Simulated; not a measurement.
# LiW, r2SCAN: a self-consistent calculation at fixed positions

Program: an electronic-structure code (development build), plane waves with its own PAW datasets. The cell is a known structure type with other elements put in, at an estimated volume. It was generated, and needn't be a real material.

## Input

Lengths are in Å, energies in eV and positions fractional. Keys for the starting density, mixing and convergence are left out.

```yaml
crystal:
  lattice:
    - [0.0, 2.329643, 2.329643]
    - [2.329643, 0.0, 2.329643]
    - [2.329643, 2.329643, 0.0]
  atoms:
    - { symbol: Li, position: [0.0, 0.0, 0.0] }
    - { symbol: W, position: [0.5, 0.5, 0.5] }
kpoints:
  mp_grid: { grid: [7, 7, 7], shift: [0.0, 0.0, 0.0] }
magnetization:
  spin_polarized: false
scf:
  occupations: { method: cold, width: 0.0169 }
  lower_state_search: "off"
hamiltonian:
  pseudopotentials: { kind: paw }
  xc: r2scan
basis:
  ecutwfc: 500
```

## Result

- Free energy: -10598.7436 eV per cell, -5299.3718 eV per atom (its zero depends on the PAW datasets)
- Energy extrapolated to zero smearing: -10598.7435 eV per cell
- Valence electrons: 17
- k-points at the start of the run: 20
- Spin: not polarised

Electrons near each atom are the smooth valence density's integral over a sphere (radii in Å: Li 1.40, W 1.40). The spheres may overlap, only waves up to 11 Å⁻¹ are summed, and the values aren't ionic charges.

| Atom | Electrons |
|---|---|
| Li 1 | 4.55 |
| W 2 | 12.27 |

Long-wave Fourier components of the smooth valence density, as its integral over the cell times exp(-iG·r), in electrons:

| h k l | d, Å | Re | Im |
|---|---|---|---|
| 0 0 1 | 2.690 | -4.54 | 0.00 |
| 0 1 0 | 2.690 | -4.54 | 0.00 |
| 1 0 0 | 2.690 | -4.54 | 0.00 |
| 1 1 1 | 2.690 | -4.54 | 0.00 |
| 0 1 1 | 2.330 | 6.72 | 0.00 |
| 1 0 1 | 2.330 | 6.72 | 0.00 |
| 1 1 0 | 2.330 | 6.72 | 0.00 |
| 1 2 1 | 1.647 | 3.81 | 0.00 |
| 2 1 1 | 1.647 | 3.81 | 0.00 |
| 0 1 -1 | 1.647 | 3.81 | 0.00 |
| 1 0 -1 | 1.647 | 3.81 | 0.00 |
| 1 1 2 | 1.647 | 3.81 | 0.00 |
| 1 -1 0 | 1.647 | 3.81 | 0.00 |
| 0 1 2 | 1.405 | -0.33 | 0.00 |

This state isn't known to be the ground state.
